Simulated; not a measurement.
# PrSi6, PBE: a self-consistent calculation at fixed positions

Program: an electronic-structure code (development build), plane waves with its own PAW datasets. The cell is a known structure type with other elements put in, then strained and with its atoms displaced. It was generated, and needn't be a real material.

## Input

Lengths are in Å, energies in eV and positions fractional. Keys for the starting density, mixing and convergence are left out.

```yaml
crystal:
  lattice:
    - [4.997461, -0.057135, -0.082304]
    - [-0.057135, 5.203846, 0.033417]
    - [-0.082304, 0.033417, 5.327591]
  atoms:
    - { symbol: Pr, position: [0.979054, 0.995658, 0.996307] }
    - { symbol: Si, position: [0.5144, 0.515247, 0.205451] }
    - { symbol: Si, position: [0.487625, 0.504118, 0.798491] }
    - { symbol: Si, position: [0.216686, 0.488068, 0.506549] }
    - { symbol: Si, position: [0.779263, 0.493373, 0.515396] }
    - { symbol: Si, position: [0.49445, 0.246201, 0.490333] }
    - { symbol: Si, position: [0.491628, 0.802335, 0.498049] }
kpoints:
  mp_grid: { grid: [4, 4, 4], shift: [0.0, 0.5, 0.5] }
magnetization:
  spin_polarized: false
scf:
  occupations: { method: fermi_dirac }
  lower_state_search: "off"
hamiltonian:
  pseudopotentials: { kind: paw }
  xc: pbe
basis:
  ecutwfc: 420
```

## Result

- Free energy: -10736.3862 eV per cell, -1533.7695 eV per atom (its zero depends on the PAW datasets)
- Energy extrapolated to zero smearing: -10736.0599 eV per cell
- Valence electrons: 37
- k-points at the start of the run: 32
- Spin: not polarised

Electrons near each atom are the smooth valence density's integral over a sphere (radii in Å: Pr 1.40, Si 1.40). The spheres may overlap, only waves up to 11 Å⁻¹ are summed, and the values aren't ionic charges.

| Atom | Electrons |
|---|---|
| Pr 1 | 10.29 |
| Si 2 | 4.51 |
| Si 3 | 4.53 |
| Si 4 | 4.81 |
| Si 5 | 4.77 |
| Si 6 | 5.01 |
| Si 7 | 4.28 |

Long-wave Fourier components of the smooth valence density, as its integral over the cell times exp(-iG·r), in electrons:

| h k l | d, Å | Re | Im |
|---|---|---|---|
| 0 0 1 | 5.325 | 0.16 | 0.39 |
| 0 1 0 | 5.203 | -0.43 | 0.09 |
| 1 0 0 | 4.995 | -0.36 | 1.03 |
| 0 1 1 | 3.744 | 9.31 | 0.54 |
| 1 0 -1 | 3.702 | 8.83 | 0.76 |
| 0 1 -1 | 3.699 | 9.10 | 0.70 |
| 1 -1 0 | 3.643 | 9.30 | 0.80 |
| 1 0 1 | 3.587 | 8.86 | 1.42 |
| 1 1 0 | 3.564 | 8.94 | 0.94 |
| 1 -1 -1 | 3.052 | 7.15 | 0.63 |
| 1 1 -1 | 2.982 | 6.83 | 0.68 |
| 1 -1 1 | 2.964 | 6.46 | 0.78 |
| 1 1 1 | 2.942 | 6.31 | 0.91 |
| 0 0 2 | 2.663 | 6.74 | 0.15 |

This state isn't known to be the ground state.
